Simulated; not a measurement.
# ScSe4Al8, PBE: a self-consistent calculation at fixed positions

Program: an electronic-structure code (development build), plane waves with its own PAW datasets. The cell is a known structure type with other elements put in, then strained and with its atoms displaced. It was generated, and needn't be a real material.

## Input

Lengths are in Å, energies in eV and positions fractional. Keys for the starting density, mixing and convergence are left out.

```yaml
crystal:
  lattice:
    - [-0.006095, -0.001981, 5.547795]
    - [4.778451, -4.833817, 2.770333]
    - [4.794196, 4.843467, -2.780895]
  atoms:
    - { symbol: Sc, position: [0.034244, 0.993769, 0.992091] }
    - { symbol: Se, position: [0.529034, 0.003616, 0.522883] }
    - { symbol: Se, position: [0.480061, 0.481089, 0.002588] }
    - { symbol: Se, position: [0.030275, 0.968173, 0.472032] }
    - { symbol: Se, position: [0.977598, 0.519136, 0.006625] }
    - { symbol: Al, position: [0.482455, 0.745845, 0.783973] }
    - { symbol: Al, position: [0.234741, 0.190095, 0.765399] }
    - { symbol: Al, position: [0.560366, 0.237883, 0.269877] }
    - { symbol: Al, position: [0.732596, 0.754422, 0.228857] }
    - { symbol: Al, position: [0.031544, 0.326615, 0.352846] }
    - { symbol: Al, position: [0.327074, 0.643702, 0.297011] }
    - { symbol: Al, position: [0.98662, 0.651064, 0.666858] }
    - { symbol: Al, position: [0.641657, 0.355225, 0.64721] }
kpoints:
  mp_grid: { grid: [4, 3, 3], shift: [0.5, 0.0, 0.5] }
magnetization:
  spin_polarized: false
scf:
  occupations: { method: fermi_dirac }
  lower_state_search: "off"
hamiltonian:
  pseudopotentials: { kind: paw }
  xc: pbe
basis:
  ecutwfc: 420
```

## Result

- Free energy: -28309.1877 eV per cell, -2177.6298 eV per atom (its zero depends on the PAW datasets)
- Energy extrapolated to zero smearing: -28309.0626 eV per cell
- Valence electrons: 99
- k-points at the start of the run: 18
- Spin: not polarised

Electrons near each atom are the smooth valence density's integral over a sphere (radii in Å: Sc 1.40, Se 1.40, Al 1.40). The spheres may overlap, only waves up to 11 Å⁻¹ are summed, and the values aren't ionic charges.

| Atom | Electrons |
|---|---|
| Sc 1 | 9.27 |
| Se 2 | 15.01 |
| Se 3 | 15.09 |
| Se 4 | 15.10 |
| Se 5 | 15.11 |
| Al 6 | 2.00 |
| Al 7 | 1.93 |
| Al 8 | 2.05 |
| Al 9 | 2.00 |
| Al 10 | 1.88 |
| Al 11 | 2.02 |
| Al 12 | 1.86 |
| Al 13 | 1.90 |

Long-wave Fourier components of the smooth valence density, as its integral over the cell times exp(-iG·r), in electrons:

| h k l | d, Å | Re | Im |
|---|---|---|---|
| 0 0 1 | 6.812 | 6.21 | -1.05 |
| 0 1 0 | 6.798 | 5.45 | 2.96 |
| 0 1 -1 | 4.838 | -43.3 | -1.93 |
| 1 1 -1 | 4.814 | 5.43 | 1.90 |
| 1 0 0 | 4.811 | 6.50 | -1.69 |
| 1 0 -1 | 4.804 | 6.64 | 1.95 |
| 1 1 0 | 4.795 | 7.06 | 3.65 |
| 0 1 1 | 4.786 | -42.4 | 0.37 |
| 1 1 -2 | 3.412 | 4.93 | -4.48 |
| 1 0 1 | 3.406 | 6.24 | -4.87 |
| 1 -1 0 | 3.406 | 6.28 | -7.33 |
| 0 0 2 | 3.406 | 47.9 | 0.27 |
| 1 2 -1 | 3.405 | 7.67 | -7.15 |
| 1 0 -2 | 3.399 | 4.47 | -8.32 |

This state isn't known to be the ground state.
